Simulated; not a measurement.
# Mg2Au2F, PBEsol with spin-orbit coupling: a self-consistent calculation at fixed positions

Program: an electronic-structure code (development build), plane waves with its own PAW datasets. The cell is a known structure type with other elements put in, then strained and with its atoms displaced. It was generated, and needn't be a real material.

## Input

Lengths are in Å, energies in eV and positions fractional. Keys for the starting density, mixing and convergence are left out.

```yaml
crystal:
  lattice:
    - [1.840038, 3.463295, 0.097054]
    - [-2.170711, 3.65421, 0.063047]
    - [0.055216, 0.150084, 6.425979]
  atoms:
    - { symbol: Mg, position: [0.372052, 0.337351, 0.623135] }
    - { symbol: Mg, position: [0.693657, 0.642639, 0.359945] }
    - { symbol: Au, position: [0.324305, 0.312275, 0.244892] }
    - { symbol: Au, position: [0.658425, 0.671577, 0.777637] }
    - { symbol: F, position: [0.98434, 0.024253, 0.019081] }
kpoints:
  mp_grid: { grid: [5, 5, 3], shift: [0.0, 0.5, 0.0] }
magnetization:
  noncollinear: true
  spin_orbit: true
scf:
  occupations: { method: fermi_dirac }
hamiltonian:
  pseudopotentials: { kind: paw_fr }
  xc: pbesol
basis:
  ecutwfc: 420
```

## Result

- Free energy: -30710.9704 eV per cell, -6142.1941 eV per atom (its zero depends on the PAW datasets)
- Energy extrapolated to zero smearing: -30710.9428 eV per cell
- Valence electrons: 65
- k-points at the start of the run: 38
- Spin: spinor wavefunctions, with every site's spin moment under 0.01 μB

Electrons near each atom are the smooth valence density's integral over a sphere (radii in Å: Mg 1.40, Au 1.40, F 0.96). The spheres may overlap, only waves up to 11 Å⁻¹ are summed, and the values aren't ionic charges.

| Atom | Electrons |
|---|---|
| Mg 1 | 9.36 |
| Mg 2 | 9.55 |
| Au 3 | 17.98 |
| Au 4 | 17.85 |
| F 5 | 6.56 |

Long-wave Fourier components of the smooth valence density, as its integral over the cell times exp(-iG·r), in electrons:

| h k l | d, Å | Re | Im |
|---|---|---|---|
| 0 0 1 | 6.420 | -2.16 | -1.68 |
| 0 1 0 | 3.631 | -14.5 | -2.04 |
| 1 1 0 | 3.544 | -15.1 | -1.08 |
| 1 0 0 | 3.349 | -14.6 | 1.46 |
| 0 0 2 | 3.210 | -19.8 | 2.00 |
| 0 1 1 | 3.168 | -3.32 | 0.64 |
| 1 1 1 | 3.166 | 18.3 | 0.23 |
| 0 1 -1 | 3.153 | 23.4 | 2.33 |
| 1 1 -1 | 3.043 | -1.63 | -5.88 |
| 1 0 1 | 3.018 | -2.14 | -1.91 |
| 1 0 -1 | 2.922 | 20.3 | 4.49 |
| 1 1 2 | 2.437 | 30.2 | -2.33 |
| 0 1 2 | 2.412 | -0.67 | -3.90 |
| 0 1 -2 | 2.398 | 26.4 | 2.03 |

This state isn't known to be the ground state.
